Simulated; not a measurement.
# Re2Ga2Si2, r2SCAN: a self-consistent calculation at fixed positions

Program: an electronic-structure code (development build), plane waves with its own PAW datasets. The cell is strained, with displaced atoms. It was generated, and needn't be a real material.

## Input

Lengths are in Å, energies in eV and positions fractional. Keys for the starting density, mixing and convergence are left out.

```yaml
crystal:
  lattice:
    - [3.257762, -0.013929, 0.0386]
    - [-0.013929, 3.273495, 0.008326]
    - [0.097327, 0.020993, 8.239787]
  atoms:
    - { symbol: Re, position: [0.725164, 0.783655, 0.731943] }
    - { symbol: Re, position: [0.244691, 0.243876, 0.26156] }
    - { symbol: Ga, position: [0.240523, 0.246641, 0.911028] }
    - { symbol: Ga, position: [0.771028, 0.73072, 0.088232] }
    - { symbol: Si, position: [0.74966, 0.743663, 0.416051] }
    - { symbol: Si, position: [0.249804, 0.227539, 0.594414] }
kpoints:
  mp_grid: { grid: [6, 6, 3], shift: [0.0, 0.0, 0.5] }
magnetization:
  spin_polarized: false
scf:
  occupations: { method: fermi_dirac, width: 0.0473 }
  lower_state_search: "off"
hamiltonian:
  pseudopotentials: { kind: paw }
  xc: r2scan
basis:
  ecutwfc: 500
```

## Result

- Free energy: -30621.6264 eV per cell, -5103.6044 eV per atom (its zero depends on the PAW datasets)
- Energy extrapolated to zero smearing: -30621.6262 eV per cell
- Valence electrons: 64
- k-points at the start of the run: 56
- Spin: not polarised

Electrons near each atom are the smooth valence density's integral over a sphere (radii in Å: Re 1.40, Ga 1.40, Si 1.40). The spheres may overlap, only waves up to 11 Å⁻¹ are summed, and the values aren't ionic charges.

| Atom | Electrons |
|---|---|
| Re 1 | 13.83 |
| Re 2 | 13.72 |
| Ga 3 | 12.33 |
| Ga 4 | 12.33 |
| Si 5 | 3.65 |
| Si 6 | 3.79 |

Long-wave Fourier components of the smooth valence density, as its integral over the cell times exp(-iG·r), in electrons:

| h k l | d, Å | Re | Im |
|---|---|---|---|
| 0 0 1 | 8.238 | 12.5 | 0.17 |
| 0 0 2 | 4.119 | -10.1 | -0.96 |
| 0 1 0 | 3.273 | 1.49 | -0.25 |
| 1 0 0 | 3.257 | 0.71 | -0.16 |
| 1 0 1 | 3.054 | -4.24 | -2.37 |
| 0 1 1 | 3.047 | -6.86 | 1.88 |
| 0 1 -1 | 3.037 | 4.60 | -2.68 |
| 1 0 -1 | 3.005 | 7.31 | 1.53 |
| 0 0 3 | 2.746 | 2.66 | 0.23 |
| 1 0 2 | 2.585 | 17.9 | 0.04 |
| 0 1 2 | 2.569 | 14.3 | 1.01 |
| 0 1 -2 | 2.556 | -18.3 | -0.30 |
| 1 0 -2 | 2.526 | -14.7 | 0.53 |
| 1 -1 0 | 2.319 | 27.2 | 0.38 |

This state isn't known to be the ground state.
